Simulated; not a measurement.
# S2Ho2Cd2Te6, a composed functional +U: a self-consistent calculation at fixed positions

Program: an electronic-structure code (development build), plane waves with its own PAW datasets. The cell is a known structure type with other elements put in, at an estimated volume. It was generated, and needn't be a real material.

## Input

Lengths are in Å, energies in eV and positions fractional. Keys for the starting density, mixing and convergence are left out.

```yaml
crystal:
  lattice:
    - [4.234343, 0.0, 0.0]
    - [2.117172, -7.953298, 0.0]
    - [0.0, 0.0, -11.10205]
  atoms:
    - { symbol: S, position: [0.24779, 0.50442, 0.75] }
    - { symbol: S, position: [0.75221, 0.49558, 0.25] }
    - { symbol: Ho, position: [0.5, 0.0, 0.5] }
    - { symbol: Ho, position: [0.5, 0.0, 0.0] }
    - { symbol: Cd, position: [0.04068, 0.91864, 0.25] }
    - { symbol: Cd, position: [0.95932, 0.08136, 0.75] }
    - { symbol: Te, position: [0.12335, 0.7533, 0.45478] }
    - { symbol: Te, position: [0.87665, 0.2467, 0.95478] }
    - { symbol: Te, position: [0.87665, 0.2467, 0.54522] }
    - { symbol: Te, position: [0.12335, 0.7533, 0.04522] }
    - { symbol: Te, position: [0.43613, 0.12774, 0.25] }
    - { symbol: Te, position: [0.56387, 0.87226, 0.75] }
kpoints:
  mp_grid: { grid: [5, 3, 2], shift: [0.5, 0.0, 0.0] }
magnetization:
  spin_polarized: false
scf:
  occupations: { method: fermi_dirac }
hamiltonian:
  pseudopotentials: { kind: paw }
  xc: { exchange: { rpbe: 0.57, pbe: 0.43 }, correlation: pbe }
  hubbard:
    projectors: all-electron-ortho-atomic
    sites: [{ species: Te, l: p, u_eff: 3.49 }]
basis:
  ecutwfc: 420
```

## Result

- Free energy: -82871.6273 eV per cell, -6905.9689 eV per atom (its zero depends on the PAW datasets)
- Energy extrapolated to zero smearing: -82870.8072 eV per cell
- Valence electrons: 190
- k-points at the start of the run: 16
- Spin: not polarised

Electrons near each atom are the smooth valence density's integral over a sphere (radii in Å: S 1.32, Ho 1.40, Cd 1.40, Te 1.40). The spheres may overlap, only waves up to 11 Å⁻¹ are summed, and the values aren't ionic charges.

| Atom | Electrons |
|---|---|
| S 1 | 4.76 |
| S 2 | 4.76 |
| Ho 3 | 19.01 |
| Ho 4 | 19.01 |
| Cd 5 | 18.97 |
| Cd 6 | 18.97 |
| Te 7 | 14.19 |
| Te 8 | 14.19 |
| Te 9 | 14.19 |
| Te 10 | 14.19 |
| Te 11 | 14.27 |
| Te 12 | 14.27 |

Eigenvalues of the Hubbard occupation matrices (for one spin):

- Te 7 5p: 0.69 0.73 0.76
- Te 8 5p: 0.69 0.73 0.76
- Te 9 5p: 0.69 0.73 0.76
- Te 10 5p: 0.69 0.73 0.76
- Te 11 5p: 0.72 0.75 0.79
- Te 12 5p: 0.72 0.75 0.79

Long-wave Fourier components of the smooth valence density, as its integral over the cell times exp(-iG·r), in electrons:

| h k l | d, Å | Re | Im |
|---|---|---|---|
| 0 1 0 | 7.953 | 82.0 | 0.00 |
| 0 1 1 | 6.465 | 12.9 | 0.00 |
| 0 1 -1 | 6.465 | -12.9 | 0.00 |
| 0 0 2 | 5.551 | 9.99 | 0.00 |
| 0 1 2 | 4.552 | -3.18 | 0.00 |
| 0 1 -2 | 4.552 | -3.18 | 0.00 |
| 1 1 0 | 4.092 | 10.5 | 0.00 |
| 1 0 0 | 4.092 | 10.5 | 0.00 |
| 0 2 0 | 3.977 | 8.57 | 0.00 |
| 1 1 1 | 3.839 | 18.4 | 0.00 |
| 1 1 -1 | 3.839 | -18.4 | 0.00 |
| 1 0 1 | 3.839 | -18.4 | 0.00 |
| 1 0 -1 | 3.839 | 18.4 | 0.00 |
| 0 2 1 | 3.744 | 4.60 | 0.00 |

This state isn't known to be the ground state.
